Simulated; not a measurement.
# IrC, PBE +U: a self-consistent calculation at fixed positions

Program: an electronic-structure code (development build), plane waves with its own PAW datasets. The cell is a known structure type with other elements put in, then strained and with its atoms displaced. It was generated, and needn't be a real material.

## Input

Lengths are in Å, energies in eV and positions fractional. Keys for the starting density, mixing and convergence are left out.

```yaml
crystal:
  lattice:
    - [3.280304, -0.031178, 0.009641]
    - [-0.031178, 3.337718, 0.010559]
    - [0.009641, 0.010559, 3.389286]
  atoms:
    - { symbol: Ir, position: [0.995973, 0.022245, 0.999739] }
    - { symbol: C, position: [0.522499, 0.497741, 0.48969] }
kpoints:
  mp_grid: { grid: [6, 5, 5], shift: [0.0, 0.5, 0.0] }
magnetization:
  spin_polarized: true
scf:
  occupations: { method: fermi_dirac }
hamiltonian:
  pseudopotentials: { kind: paw }
  xc: pbe
  hubbard:
    projectors: all-electron-ortho-atomic
    sites: [{ species: Ir, l: d, u_eff: 2.49 }]
basis:
  ecutwfc: 420
```

## Result

- Free energy: -12176.8500 eV per cell, -6088.4250 eV per atom (its zero depends on the PAW datasets)
- Energy extrapolated to zero smearing: -12176.8297 eV per cell
- Valence electrons: 21
- k-points at the start of the run: 76
- Spin: collinear
- Total spin moment of the cell: about 1.4 μB

Electrons near each atom are the smooth valence density's integral over a sphere (radii in Å: Ir 1.40, C 1.06). The spheres may overlap, only waves up to 11 Å⁻¹ are summed, and the values aren't ionic charges. The spin moments are the program's own, from other spheres that don't overlap.

| Atom | Electrons | Spin moment, μB |
|---|---|---|
| Ir 1 | 15.23 | 1.64 |
| C 2 | 2.97 | -0.38 |

Eigenvalues of the Hubbard occupation matrices (spin up; spin down):

- Ir 1 5d: 0.91 0.92 0.93 0.96 0.97; 0.26 0.27 0.78 0.79 0.84

Long-wave Fourier components of the smooth valence density, as its integral over the cell times exp(-iG·r), in electrons:

| h k l | d, Å | Re | Im |
|---|---|---|---|
| 0 0 1 | 3.389 | 8.52 | -0.14 |
| 0 1 0 | 3.337 | 8.31 | -1.55 |
| 1 0 0 | 3.280 | 8.31 | 0.61 |
| 0 1 1 | 2.385 | 8.97 | -0.94 |
| 0 1 -1 | 2.370 | 8.88 | -1.14 |
| 1 0 1 | 2.364 | 8.92 | 0.10 |
| 1 -1 0 | 2.362 | 8.79 | 1.01 |
| 1 0 -1 | 2.350 | 8.81 | -0.10 |
| 1 1 0 | 2.317 | 8.57 | -1.00 |
| 1 -1 -1 | 1.938 | 4.47 | 1.08 |
| 1 -1 1 | 1.937 | 4.42 | 0.97 |
| 1 1 1 | 1.921 | 4.37 | -0.54 |
| 1 1 -1 | 1.905 | 4.32 | -0.44 |
| 0 0 2 | 1.695 | 4.77 | 0.09 |

This state isn't known to be the ground state.
